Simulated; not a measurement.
# P2K4Bi, r2SCAN: a self-consistent calculation at fixed positions

Program: an electronic-structure code (development build), plane waves with its own PAW datasets. The cell is a known structure type with other elements put in, at an estimated volume. It was generated, and needn't be a real material.

## Input

Lengths are in Å, energies in eV and positions fractional. Keys for the starting density, mixing and convergence are left out.

```yaml
crystal:
  lattice:
    - [5.747888, 0.0, 0.0]
    - [-2.873944, 4.977817, 0.0]
    - [0.0, -3.318541, 8.617028]
  atoms:
    - { symbol: P, position: [0.07885, 0.1577, 0.23655] }
    - { symbol: P, position: [0.92115, 0.8423, 0.76345] }
    - { symbol: K, position: [0.37662, 0.75324, 0.12986] }
    - { symbol: K, position: [0.62338, 0.24676, 0.87014] }
    - { symbol: K, position: [0.20862, 0.41724, 0.62586] }
    - { symbol: K, position: [0.79138, 0.58276, 0.37414] }
    - { symbol: Bi, position: [0.0, 0.0, 0.0] }
kpoints:
  mp_grid: { grid: [4, 4, 2], shift: [0.0, 0.0, 0.0] }
magnetization:
  spin_polarized: false
scf:
  occupations: { method: fermi_dirac }
  lower_state_search: "off"
hamiltonian:
  pseudopotentials: { kind: paw }
  xc: r2scan
basis:
  ecutwfc: 500
```

## Result

- Free energy: -20095.0999 eV per cell, -2870.7286 eV per atom (its zero depends on the PAW datasets)
- Energy extrapolated to zero smearing: -20094.9973 eV per cell
- Valence electrons: 61
- k-points at the start of the run: 14
- Spin: not polarised

Electrons near each atom are the smooth valence density's integral over a sphere (radii in Å: P 1.39, K 1.40, Bi 1.40). The spheres may overlap, only waves up to 11 Å⁻¹ are summed, and the values aren't ionic charges.

| Atom | Electrons |
|---|---|
| P 1 | 5.02 |
| P 2 | 5.02 |
| K 3 | 7.86 |
| K 4 | 7.86 |
| K 5 | 7.82 |
| K 6 | 7.82 |
| Bi 7 | 13.76 |

Long-wave Fourier components of the smooth valence density, as its integral over the cell times exp(-iG·r), in electrons:

| h k l | d, Å | Re | Im |
|---|---|---|---|
| 0 0 1 | 8.617 | 14.1 | 0.00 |
| 0 1 -1 | 4.888 | 11.5 | 0.00 |
| 1 0 0 | 4.888 | 11.5 | 0.00 |
| 1 -1 0 | 4.888 | 11.5 | 0.00 |
| 0 1 0 | 4.645 | 3.66 | 0.00 |
| 1 0 -1 | 4.645 | 3.66 | 0.00 |
| 1 -1 1 | 4.645 | 3.66 | 0.00 |
| 0 0 2 | 4.309 | 3.27 | 0.00 |
| 0 1 -2 | 3.944 | 1.60 | 0.00 |
| 1 0 1 | 3.944 | 1.59 | 0.00 |
| 1 -1 -1 | 3.944 | 1.59 | 0.00 |
| 1 0 -2 | 3.586 | 25.0 | 0.00 |
| 1 -1 2 | 3.586 | 25.0 | 0.00 |
| 0 1 1 | 3.586 | 25.0 | 0.00 |

This state isn't known to be the ground state.
